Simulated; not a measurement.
# Si8O16, r2SCAN: a self-consistent calculation at fixed positions

Program: an electronic-structure code (development build), plane waves with its own PAW datasets. The cell is strained, with displaced atoms. It was generated, and needn't be a real material.

## Input

Lengths are in Å, energies in eV and positions fractional. Keys for the starting density, mixing and convergence are left out.

```yaml
crystal:
  lattice:
    - [-4.676, 4.355791, 6.920918]
    - [4.685097, -4.455805, 2.372967]
    - [4.568341, 4.343597, -2.364714]
  atoms:
    - { symbol: Si, position: [0.111382, 0.092451, 0.368796] }
    - { symbol: Si, position: [0.621105, 0.630852, 0.342432] }
    - { symbol: Si, position: [0.403503, 0.774963, 0.998557] }
    - { symbol: Si, position: [0.921663, 0.282748, 0.957691] }
    - { symbol: Si, position: [0.449555, 0.434618, 0.64579] }
    - { symbol: Si, position: [0.929992, 0.925979, 0.646118] }
    - { symbol: Si, position: [0.072613, 0.719952, 0.017221] }
    - { symbol: Si, position: [0.60582, 0.253209, 0.048838] }
    - { symbol: O, position: [0.24255, 0.311269, 0.458426] }
    - { symbol: O, position: [0.726875, 0.829817, 0.489211] }
    - { symbol: O, position: [0.19319, 0.680318, 0.922161] }
    - { symbol: O, position: [0.676153, 0.160863, 0.872028] }
    - { symbol: O, position: [0.095402, 0.986122, 0.555659] }
    - { symbol: O, position: [0.555276, 0.461928, 0.521411] }
    - { symbol: O, position: [0.489389, 0.037069, 0.092984] }
    - { symbol: O, position: [0.975906, 0.503915, 0.08135] }
    - { symbol: O, position: [0.440692, 0.62745, 0.228236] }
    - { symbol: O, position: [0.931068, 0.128032, 0.194502] }
    - { symbol: O, position: [0.458019, 0.651222, 0.787661] }
    - { symbol: O, position: [0.980997, 0.18644, 0.770072] }
    - { symbol: O, position: [0.423558, 0.26679, 0.782051] }
    - { symbol: O, position: [0.93384, 0.740219, 0.771963] }
    - { symbol: O, position: [0.161279, 0.92767, 0.175252] }
    - { symbol: O, position: [0.664854, 0.442393, 0.195993] }
kpoints:
  mp_grid: { grid: [3, 3, 3], shift: [0.0, 0.0, 0.5] }
magnetization:
  spin_polarized: false
scf:
  occupations: { method: fermi_dirac, width: 0.0272 }
  lower_state_search: "off"
hamiltonian:
  pseudopotentials: { kind: paw }
  xc: r2scan
basis:
  ecutwfc: 500
```

## Result

- Free energy: -14223.0219 eV per cell, -592.6259 eV per atom (its zero depends on the PAW datasets)
- Energy extrapolated to zero smearing: -14223.0219 eV per cell
- Valence electrons: 128
- k-points at the start of the run: 14
- Spin: not polarised

Electrons near each atom are the smooth valence density's integral over a sphere (radii in Å: Si 1.40, O 0.95). The spheres may overlap, only waves up to 11 Å⁻¹ are summed, and the values aren't ionic charges.

| Atom | Electrons |
|---|---|
| Si 1 | 6.90 |
| Si 2 | 6.96 |
| Si 3 | 4.87 |
| Si 4 | 5.54 |
| Si 5 | 7.87 |
| Si 6 | 6.03 |
| Si 7 | 7.79 |
| Si 8 | 7.28 |
| O 9 | 6.04 |
| O 10 | 6.09 |
| O 11 | 5.99 |
| O 12 | 5.71 |
| O 13 | 5.97 |
| O 14 | 6.04 |
| O 15 | 5.99 |
| O 16 | 6.11 |
| O 17 | 5.79 |
| O 18 | 5.65 |
| O 19 | 5.80 |
| O 20 | 5.83 |
| O 21 | 5.89 |
| O 22 | 5.90 |
| O 23 | 5.95 |
| O 24 | 6.09 |

Long-wave Fourier components of the smooth valence density, as its integral over the cell times exp(-iG·r), in electrons:

| h k l | d, Å | Re | Im |
|---|---|---|---|
| 1 0 0 | 8.135 | -1.29 | -1.42 |
| 1 -1 0 | 6.436 | 14.9 | -3.33 |
| 0 0 1 | 6.278 | 11.4 | 2.63 |
| 0 1 0 | 6.210 | -1.39 | -1.84 |
| 1 0 -1 | 6.130 | 2.06 | -2.05 |
| 0 1 -1 | 4.987 | -1.83 | 0.28 |
| 1 -1 -1 | 4.626 | -40.6 | -5.04 |
| 1 -1 1 | 4.373 | -41.2 | 0.55 |
| 2 -1 0 | 4.362 | -4.26 | -2.57 |
| 1 0 1 | 4.290 | 2.59 | 1.48 |
| 1 1 0 | 4.154 | 22.0 | -0.32 |
| 2 0 -1 | 4.149 | 21.8 | -1.43 |
| 1 1 -1 | 4.139 | 22.1 | 4.32 |
| 2 0 0 | 4.068 | 22.9 | -6.49 |

This state isn't known to be the ground state.
